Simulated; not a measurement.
# Ag2K4F8, a composed functional: a self-consistent calculation at fixed positions

Program: an electronic-structure code (development build), plane waves with its own PAW datasets. The cell is a slab in vacuum. It was generated, and needn't be a real material.

## Input

Lengths are in Å, energies in eV and positions fractional. Keys for the starting density, mixing and convergence are left out.

```yaml
crystal:
  lattice:
    - [6.059651, 0.0, 0.0]
    - [2.780236, -8.996916, 0.0]
    - [0.0, 0.0, 16.296987]
  atoms:
    - { symbol: Ag, position: [0.609632, 0.704286, 0.114427] }
    - { symbol: Ag, position: [0.253439, 0.458755, 0.242777] }
    - { symbol: K, position: [0.181255, 0.540896, 0.03066] }
    - { symbol: K, position: [0.418747, 0.091912, 0.051227] }
    - { symbol: K, position: [0.053661, 0.858724, 0.190497] }
    - { symbol: K, position: [0.814438, 0.317059, 0.165528] }
    - { symbol: F, position: [0.687896, 0.50307, 0.043973] }
    - { symbol: F, position: [0.916309, 0.074089, 0.079942] }
    - { symbol: F, position: [0.502084, 0.911264, 0.178931] }
    - { symbol: F, position: [0.307572, 0.33571, 0.139757] }
    - { symbol: F, position: [0.295611, 0.800581, 0.019179] }
    - { symbol: F, position: [0.431571, 0.60887, 0.195925] }
    - { symbol: F, position: [0.921594, 0.587456, 0.197846] }
    - { symbol: F, position: [0.784795, 0.798352, 0.026644] }
kpoints:
  mp_grid: { grid: [3, 2, 1], shift: [0.5, 0.0, 0.0] }
magnetization:
  spin_polarized: false
scf:
  occupations: { method: gaussian, width: 0.1504 }
  lower_state_search: "off"
hamiltonian:
  pseudopotentials: { kind: paw }
  xc:
    exchange: { pbe: { weight: 1.0, kappa: 0.855, mu: 0.2731 } }
    correlation: pbe
basis:
  ecutwfc: 420
```

## Result

- Free energy: -27981.1348 eV per cell, -1998.6525 eV per atom (its zero depends on the PAW datasets)
- Energy extrapolated to zero smearing: -27981.0710 eV per cell
- Valence electrons: 130
- k-points at the start of the run: 4
- Spin: not polarised

Electrons near each atom are the smooth valence density's integral over a sphere (radii in Å: Ag 1.40, K 1.40, F 0.96). The spheres may overlap, only waves up to 11 Å⁻¹ are summed, and the values aren't ionic charges.

| Atom | Electrons |
|---|---|
| Ag 1 | 17.91 |
| Ag 2 | 18.06 |
| K 3 | 7.81 |
| K 4 | 7.80 |
| K 5 | 7.80 |
| K 6 | 7.83 |
| F 7 | 6.63 |
| F 8 | 6.63 |
| F 9 | 6.63 |
| F 10 | 6.71 |
| F 11 | 6.57 |
| F 12 | 6.68 |
| F 13 | 6.67 |
| F 14 | 6.58 |

Long-wave Fourier components of the smooth valence density, as its integral over the cell times exp(-iG·r), in electrons:

| h k l | d, Å | Re | Im |
|---|---|---|---|
| 0 0 1 | 16.297 | 78.3 | -83.1 |
| 0 1 0 | 8.997 | -26.9 | 25.2 |
| 0 0 2 | 8.149 | -4.71 | -73.6 |
| 0 1 1 | 7.876 | 5.90 | 43.9 |
| 0 1 -1 | 7.876 | -17.5 | -4.35 |
| 0 1 2 | 6.040 | 33.8 | 15.1 |
| 0 1 -2 | 6.040 | 4.64 | 0.02 |
| 1 0 0 | 5.790 | -13.1 | -8.03 |
| 1 1 0 | 5.693 | -8.89 | 1.10 |
| 1 0 1 | 5.455 | -20.0 | 12.2 |
| 1 0 -1 | 5.455 | -1.53 | -2.24 |
| 0 0 3 | 5.432 | -21.3 | -15.9 |
| 1 1 1 | 5.375 | -0.32 | -3.41 |
| 1 1 -1 | 5.375 | -9.97 | -15.1 |

This state isn't known to be the ground state.
